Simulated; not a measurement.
# Pb2Cl2F2, a composed functional: a self-consistent calculation at fixed positions

Program: an electronic-structure code (development build), plane waves with its own PAW datasets. The cell is a known structure type with other elements put in, at an estimated volume, with no exact symmetry. It was generated, and needn't be a real material.

## Input

Lengths are in Å, energies in eV and positions fractional. Keys for the starting density, mixing and convergence are left out.

```yaml
crystal:
  lattice:
    - [4.11593223, 0.02767537, 0.02720278]
    - [0.02767537, 4.09572848, -0.03792462]
    - [0.04795406, -0.06685593, 7.22913649]
  atoms:
    - { symbol: Pb, position: [0.998114, 0.507655, 0.204658] }
    - { symbol: Pb, position: [0.503606, 0.013484, 0.800569] }
    - { symbol: Cl, position: [0.99357, 0.501373, 0.653536] }
    - { symbol: Cl, position: [0.508783, 0.011087, 0.352942] }
    - { symbol: F, position: [0.504179, 0.500928, 0.0096] }
    - { symbol: F, position: [0.996597, 0.998185, 0.00142] }
kpoints:
  mp_grid: { grid: [5, 5, 3], shift: [0.0, 0.5, 0.0] }
magnetization:
  spin_polarized: false
scf:
  occupations: { method: fermi_dirac }
  lower_state_search: "off"
hamiltonian:
  pseudopotentials: { kind: paw }
  xc: { exchange: r2scan, correlation: pbesol }
basis:
  ecutwfc: 500
```

## Result

- Free energy: -27673.1219 eV per cell, -4612.1870 eV per atom (its zero depends on the PAW datasets)
- Energy extrapolated to zero smearing: -27673.1219 eV per cell
- Valence electrons: 56
- k-points at the start of the run: 38
- Spin: not polarised

Electrons near each atom are the smooth valence density's integral over a sphere (radii in Å: Pb 1.40, Cl 1.28, F 0.96). The spheres may overlap, only waves up to 11 Å⁻¹ are summed, and the values aren't ionic charges.

| Atom | Electrons |
|---|---|
| Pb 1 | 11.71 |
| Pb 2 | 11.71 |
| Cl 3 | 6.24 |
| Cl 4 | 6.24 |
| F 5 | 6.74 |
| F 6 | 6.73 |

Long-wave Fourier components of the smooth valence density, as its integral over the cell times exp(-iG·r), in electrons:

| h k l | d, Å | Re | Im |
|---|---|---|---|
| 0 0 1 | 7.228 | 13.3 | -0.45 |
| 1 0 0 | 4.115 | 0.01 | 1.10 |
| 0 1 0 | 4.095 | -0.03 | -0.53 |
| 0 0 2 | 3.614 | -5.26 | -0.23 |
| 1 0 1 | 3.597 | -0.14 | -9.04 |
| 0 1 -1 | 3.592 | -0.68 | -9.59 |
| 1 0 -1 | 3.556 | -0.09 | 9.23 |
| 0 1 1 | 3.535 | 0.94 | 9.81 |
| 1 1 0 | 2.923 | -10.4 | 1.35 |
| 1 -1 0 | 2.883 | -10.2 | -1.13 |
| 0 1 -2 | 2.735 | -0.19 | -13.6 |
| 1 0 2 | 2.734 | -0.53 | -12.9 |
| 1 1 -1 | 2.713 | 10.1 | 0.48 |
| 1 1 1 | 2.706 | 9.90 | -0.22 |

This state isn't known to be the ground state.
